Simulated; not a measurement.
# Ag2K2F8, a composed functional: a self-consistent calculation at fixed positions

Program: an electronic-structure code (development build), plane waves with its own PAW datasets. The cell is strained, with displaced atoms. It was generated, and needn't be a real material.

## Input

Lengths are in Å, energies in eV and positions fractional. Keys for the starting density, mixing and convergence are left out.

```yaml
crystal:
  lattice:
    - [0.032877, 5.558644, -0.060662]
    - [5.794981, 0.032877, 0.109814]
    - [2.805439, 2.855691, -5.743512]
  atoms:
    - { symbol: Ag, position: [0.488868, 0.993328, 0.012095] }
    - { symbol: Ag, position: [0.987063, 0.497899, 0.988904] }
    - { symbol: K, position: [0.251206, 0.240543, 0.499271] }
    - { symbol: K, position: [0.751602, 0.770269, 0.493826] }
    - { symbol: F, position: [0.763937, 0.275486, 0.771698] }
    - { symbol: F, position: [0.253299, 0.453517, 0.774745] }
    - { symbol: F, position: [0.457038, 0.952082, 0.780844] }
    - { symbol: F, position: [0.945029, 0.800361, 0.781819] }
    - { symbol: F, position: [0.707687, 0.561338, 0.242009] }
    - { symbol: F, position: [0.229284, 0.744102, 0.230922] }
    - { symbol: F, position: [0.064955, 0.248327, 0.228664] }
    - { symbol: F, position: [0.552551, 0.02714, 0.219064] }
kpoints:
  mp_grid: { grid: [4, 4, 3], shift: [0.0, 0.0, 0.0] }
magnetization:
  spin_polarized: false
scf:
  occupations: { method: fermi_dirac }
  lower_state_search: "off"
hamiltonian:
  pseudopotentials: { kind: paw }
  xc: { exchange: { b88: 0.16, slater: 0.84 }, correlation: pbe }
basis:
  ecutwfc: 420
```

## Result

- Free energy: -24152.4404 eV per cell, -2012.7034 eV per atom (its zero depends on the PAW datasets)
- Energy extrapolated to zero smearing: -24152.4402 eV per cell
- Valence electrons: 112
- k-points at the start of the run: 26
- Spin: not polarised

Electrons near each atom are the smooth valence density's integral over a sphere (radii in Å: Ag 1.40, K 1.40, F 0.96). The spheres may overlap, only waves up to 11 Å⁻¹ are summed, and the values aren't ionic charges.

| Atom | Electrons |
|---|---|
| Ag 1 | 19.90 |
| Ag 2 | 19.09 |
| K 3 | 7.87 |
| K 4 | 7.86 |
| F 5 | 6.67 |
| F 6 | 6.79 |
| F 7 | 6.73 |
| F 8 | 6.66 |
| F 9 | 6.64 |
| F 10 | 6.78 |
| F 11 | 6.64 |
| F 12 | 6.82 |

Long-wave Fourier components of the smooth valence density, as its integral over the cell times exp(-iG·r), in electrons:

| h k l | d, Å | Re | Im |
|---|---|---|---|
| 0 0 1 | 5.764 | 26.0 | -0.59 |
| 0 1 0 | 5.256 | 2.50 | 1.55 |
| 0 1 1 | 5.098 | 2.02 | -0.71 |
| 1 0 1 | 5.049 | -1.37 | 3.31 |
| 1 0 0 | 4.964 | -0.75 | 0.04 |
| 1 1 1 | 4.035 | -32.6 | -0.84 |
| 1 -1 0 | 3.986 | -29.1 | 0.74 |
| 1 -1 1 | 3.344 | -39.3 | -1.91 |
| 1 1 0 | 3.322 | -40.5 | -2.82 |
| 1 1 2 | 3.289 | -37.1 | -1.11 |
| 0 1 -1 | 3.259 | -1.46 | 1.82 |
| 1 -1 -1 | 3.216 | -39.0 | -0.16 |
| 1 0 2 | 3.193 | -0.79 | 4.65 |
| 0 1 2 | 3.147 | -0.72 | -4.91 |

This state isn't known to be the ground state.
